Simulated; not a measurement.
# Pd3Mg3Y3, a composed functional: a self-consistent calculation at fixed positions

Program: an electronic-structure code (development build), plane waves with its own PAW datasets. The cell is a known structure type with other elements put in, at an estimated volume. It was generated, and needn't be a real material.

## Input

Lengths are in Å, energies in eV and positions fractional. Keys for the starting density, mixing and convergence are left out.

```yaml
crystal:
  lattice:
    - [3.609482, 6.251802, 0.0]
    - [-3.609482, 6.251802, 0.0]
    - [0.0, 0.0, 3.494881]
  atoms:
    - { symbol: Pd, position: [0.0, 0.0, 0.5] }
    - { symbol: Mg, position: [0.245, 0.755, 0.0] }
    - { symbol: Mg, position: [0.755, 0.0, 0.0] }
    - { symbol: Mg, position: [0.0, 0.245, 0.0] }
    - { symbol: Pd, position: [0.3333, 0.3334, 0.0] }
    - { symbol: Pd, position: [0.6667, 0.6666, 0.0] }
    - { symbol: "Y", position: [0.585, 0.415, 0.5] }
    - { symbol: "Y", position: [0.415, 0.0, 0.5] }
    - { symbol: "Y", position: [0.0, 0.585, 0.5] }
kpoints:
  mp_grid: { grid: [3, 3, 5], shift: [0.0, 0.0, 0.5] }
magnetization:
  spin_polarized: false
scf:
  occupations: { method: methfessel_paxton, width: 0.0128 }
  lower_state_search: "off"
hamiltonian:
  pseudopotentials: { kind: paw }
  xc: { exchange: r2scan, correlation: pbe }
basis:
  ecutwfc: 500
```

## Result

- Free energy: -38315.7560 eV per cell, -4257.3062 eV per atom (its zero depends on the PAW datasets)
- Energy extrapolated to zero smearing: -38315.7557 eV per cell
- Valence electrons: 117
- k-points at the start of the run: 12
- Spin: not polarised

Electrons near each atom are the smooth valence density's integral over a sphere (radii in Å: Pd 1.40, Mg 1.40, Y 1.40). The spheres may overlap, only waves up to 11 Å⁻¹ are summed, and the values aren't ionic charges.

| Atom | Electrons |
|---|---|
| Pd 1 | 17.71 |
| Mg 2 | 9.43 |
| Mg 3 | 9.43 |
| Mg 4 | 9.43 |
| Pd 5 | 17.65 |
| Pd 6 | 17.65 |
| Y 7 | 9.11 |
| Y 8 | 9.11 |
| Y 9 | 9.11 |

Long-wave Fourier components of the smooth valence density, as its integral over the cell times exp(-iG·r), in electrons:

| h k l | d, Å | Re | Im |
|---|---|---|---|
| 0 1 0 | 6.252 | 3.13 | 0.00 |
| 1 1 0 | 6.252 | 3.14 | 0.00 |
| 1 0 0 | 6.252 | 3.14 | 0.00 |
| 1 2 0 | 3.610 | 24.7 | 2.89 |
| 1 -1 0 | 3.610 | 24.7 | 2.89 |
| 2 1 0 | 3.610 | 24.7 | -2.89 |
| 0 0 1 | 3.495 | 17.3 | 0.00 |
| 0 2 0 | 3.126 | 3.60 | 0.00 |
| 2 2 0 | 3.126 | 3.57 | 0.00 |
| 2 0 0 | 3.126 | 3.57 | 0.00 |
| 0 1 1 | 3.051 | -12.3 | 0.00 |
| 0 1 -1 | 3.051 | -12.3 | 0.00 |
| 1 0 1 | 3.051 | -12.2 | 0.00 |
| 1 0 -1 | 3.051 | -12.2 | 0.00 |

This state isn't known to be the ground state.
